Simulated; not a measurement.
# La3Mg3Au3, PBE: a self-consistent calculation at fixed positions

Program: an electronic-structure code (development build), plane waves with its own PAW datasets. The cell is a slab in vacuum. It was generated, and needn't be a real material.

## Input

Lengths are in Å, energies in eV and positions fractional. Keys for the starting density, mixing and convergence are left out.

```yaml
crystal:
  lattice:
    - [4.207325, 0.0, 0.0]
    - [0.034171, -7.73949, 0.0]
    - [0.0, 0.0, 22.18026929]
  atoms:
    - { symbol: La, position: [0.002331, 0.639645, 0.558875] }
    - { symbol: La, position: [0.002025, 0.144355, 0.50766284] }
    - { symbol: La, position: [0.004622, 0.529006, 0.38322348] }
    - { symbol: Mg, position: [0.506956, 0.818411, 0.45900557] }
    - { symbol: Mg, position: [0.499972, 0.317139, 0.61677652] }
    - { symbol: Mg, position: [0.503322, 0.183987, 0.386745] }
    - { symbol: Au, position: [0.503978, 0.437121, 0.48273564] }
    - { symbol: Au, position: [0.478154, 0.939785, 0.5867943] }
    - { symbol: Au, position: [0.021498, 0.94413, 0.38470945] }
kpoints:
  mp_grid: { grid: [4, 3, 1], shift: [0.5, 0.0, 0.0] }
magnetization:
  spin_polarized: false
scf:
  occupations: { method: cold, width: 0.1067 }
  lower_state_search: "off"
hamiltonian:
  pseudopotentials: { kind: paw }
  xc: pbe
efield:
  axis: 3
  dipole_correction: true
  amplitude: -0.231
basis:
  ecutwfc: 420
```

## Result

- Free energy: -63971.6604 eV per cell, -7107.9623 eV per atom (its zero depends on the PAW datasets)
- Energy extrapolated to zero smearing: -63971.6593 eV per cell
- Valence electrons: 120
- k-points at the start of the run: 6
- Spin: not polarised

Electrons near each atom are the smooth valence density's integral over a sphere (radii in Å: La 1.40, Mg 1.40, Au 1.40). The spheres may overlap, only waves up to 11 Å⁻¹ are summed, and the values aren't ionic charges.

| Atom | Electrons |
|---|---|
| La 1 | 8.19 |
| La 2 | 8.21 |
| La 3 | 8.18 |
| Mg 4 | 8.99 |
| Mg 5 | 8.78 |
| Mg 6 | 8.94 |
| Au 7 | 17.93 |
| Au 8 | 17.80 |
| Au 9 | 17.82 |

Long-wave Fourier components of the smooth valence density, as its integral over the cell times exp(-iG·r), in electrons:

| h k l | d, Å | Re | Im |
|---|---|---|---|
| 0 0 1 | 22.180 | -102 | -9.82 |
| 0 0 2 | 11.090 | 57.9 | 12.8 |
| 0 1 0 | 7.739 | 11.5 | -1.30 |
| 0 0 3 | 7.393 | -9.52 | -7.41 |
| 0 1 1 | 7.307 | -6.44 | -1.97 |
| 0 1 -1 | 7.307 | -8.60 | 3.26 |
| 0 1 2 | 6.347 | -3.24 | 3.12 |
| 0 1 -2 | 6.347 | -1.86 | -1.82 |
| 0 0 4 | 5.545 | -22.1 | -1.80 |
| 0 1 3 | 5.346 | 12.9 | 0.36 |
| 0 1 -3 | 5.346 | 15.7 | -2.41 |
| 0 1 4 | 4.508 | -19.0 | -8.20 |
| 0 1 -4 | 4.508 | -26.5 | 6.52 |
| 0 0 5 | 4.436 | 27.9 | 7.72 |

This state isn't known to be the ground state.
